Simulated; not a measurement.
# ZnIr3N, a composed functional: a self-consistent calculation at fixed positions

Program: an electronic-structure code (development build), plane waves with its own PAW datasets. The cell is a known structure type with other elements put in, at an estimated volume. It was generated, and needn't be a real material.

## Input

Lengths are in Å, energies in eV and positions fractional. Keys for the starting density, mixing and convergence are left out.

```yaml
crystal:
  lattice:
    - [3.91586, 0.0, 0.0]
    - [0.0, 3.91586, 0.0]
    - [0.0, 0.0, 3.91586]
  atoms:
    - { symbol: Zn, position: [0.0, 0.0, 0.0] }
    - { symbol: Ir, position: [0.0, 0.5, 0.5], spin: 1.0 }
    - { symbol: Ir, position: [0.5, 0.0, 0.5], spin: 1.0 }
    - { symbol: Ir, position: [0.5, 0.5, 0.0], spin: 1.0 }
    - { symbol: "N", position: [0.5, 0.5, 0.5] }
kpoints:
  mp_grid: { grid: [5, 5, 5], shift: [0, 0, 0] }
magnetization:
  spin_polarized: true
scf:
  occupations: { method: fermi_dirac }
hamiltonian:
  pseudopotentials: { kind: paw }
  xc: { preset: r2scan0, exx: 0.306 }
basis:
  ecutwfc: 500
```

## Result

- Free energy: -39537.5335 eV per cell, -7907.5067 eV per atom (its zero depends on the PAW datasets)
- Energy extrapolated to zero smearing: -39537.5297 eV per cell
- Valence electrons: 68
- k-points at the start of the run: 10
- Spin: collinear
- Total spin moment of the cell: about 1.9 μB

Electrons near each atom are the smooth valence density's integral over a sphere (radii in Å: Zn 1.40, Ir 1.40, N 1.02). The spheres may overlap, only waves up to 11 Å⁻¹ are summed, and the values aren't ionic charges. The spin moments are the program's own, from other spheres that don't overlap.

| Atom | Electrons | Spin moment, μB |
|---|---|---|
| Zn 1 | 11.46 | -0.03 |
| Ir 2 | 16.60 | 0.45 |
| Ir 3 | 16.60 | 0.45 |
| Ir 4 | 16.60 | 0.45 |
| N 5 | 5.66 | 0.24 |

Long-wave Fourier components of the smooth valence density, as its integral over the cell times exp(-iG·r), in electrons:

| h k l | d, Å | Re | Im |
|---|---|---|---|
| 0 0 1 | 3.916 | -6.44 | 0.00 |
| 0 1 0 | 3.916 | -6.44 | 0.00 |
| 1 0 0 | 3.916 | -6.44 | 0.00 |
| 0 1 1 | 2.769 | 1.81 | 0.00 |
| 0 1 -1 | 2.769 | 1.81 | 0.00 |
| 1 0 1 | 2.769 | 1.81 | 0.00 |
| 1 0 -1 | 2.769 | 1.81 | 0.00 |
| 1 1 0 | 2.769 | 1.81 | 0.00 |
| 1 -1 0 | 2.769 | 1.81 | 0.00 |
| 1 1 1 | 2.261 | 25.6 | 0.00 |
| 1 1 -1 | 2.261 | 25.6 | 0.00 |
| 1 -1 1 | 2.261 | 25.6 | 0.00 |
| 1 -1 -1 | 2.261 | 25.6 | 0.00 |
| 0 0 2 | 1.958 | 24.8 | 0.00 |

This state isn't known to be the ground state.
